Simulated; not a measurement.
# Be5Cl, PBE: a self-consistent calculation at fixed positions

Program: an electronic-structure code (development build), plane waves with its own PAW datasets. The cell is a known structure type with other elements put in, at an estimated volume. It was generated, and needn't be a real material.

## Input

Lengths are in Å, energies in eV and positions fractional. Keys for the starting density, mixing and convergence are left out.

```yaml
crystal:
  lattice:
    - [0.0, 3.202508, 3.202508]
    - [3.202508, 0.0, 3.202508]
    - [3.202508, 3.202508, 0.0]
  atoms:
    - { symbol: Be, position: [0.625, 0.625, 0.625] }
    - { symbol: Be, position: [0.125, 0.625, 0.625] }
    - { symbol: Be, position: [0.625, 0.625, 0.125] }
    - { symbol: Be, position: [0.625, 0.125, 0.625] }
    - { symbol: Cl, position: [0.0, 0.0, 0.0] }
    - { symbol: Be, position: [0.25, 0.25, 0.25] }
kpoints:
  mp_grid: { grid: [5, 5, 5], shift: [0.0, 0.0, 0.0] }
magnetization:
  spin_polarized: false
scf:
  occupations: { method: gaussian, width: 0.0298 }
  lower_state_search: "off"
hamiltonian:
  pseudopotentials: { kind: paw }
  xc: pbe
basis:
  ecutwfc: 420
```

## Result

- Free energy: -1539.4363 eV per cell, -256.5727 eV per atom (its zero depends on the PAW datasets)
- Energy extrapolated to zero smearing: -1539.4355 eV per cell
- Valence electrons: 17
- k-points at the start of the run: 10
- Spin: not polarised

Electrons near each atom are the smooth valence density's integral over a sphere (radii in Å: Be 1.31, Cl 1.28). The spheres may overlap, only waves up to 11 Å⁻¹ are summed, and the values aren't ionic charges.

| Atom | Electrons |
|---|---|
| Be 1 | 1.92 |
| Be 2 | 1.92 |
| Be 3 | 1.92 |
| Be 4 | 1.92 |
| Cl 5 | 6.24 |
| Be 6 | 1.59 |

Long-wave Fourier components of the smooth valence density, as its integral over the cell times exp(-iG·r), in electrons:

| h k l | d, Å | Re | Im |
|---|---|---|---|
| 0 0 1 | 3.698 | 3.06 | 0.39 |
| 0 1 0 | 3.698 | 3.06 | 0.39 |
| 1 0 0 | 3.698 | 3.06 | 0.39 |
| 1 1 1 | 3.698 | 3.06 | -0.39 |
| 0 1 1 | 3.203 | 3.13 | 0.00 |
| 1 0 1 | 3.203 | 3.13 | 0.00 |
| 1 1 0 | 3.203 | 3.13 | 0.00 |
| 0 1 -1 | 2.264 | 2.32 | 0.00 |
| 1 0 -1 | 2.264 | 2.32 | 0.00 |
| 1 1 2 | 2.264 | 2.32 | 0.00 |
| 1 2 1 | 2.264 | 2.32 | 0.00 |
| 1 -1 0 | 2.264 | 2.32 | 0.00 |
| 2 1 1 | 2.264 | 2.32 | 0.00 |
| 1 1 -1 | 1.931 | 1.25 | 0.13 |

This state isn't known to be the ground state.
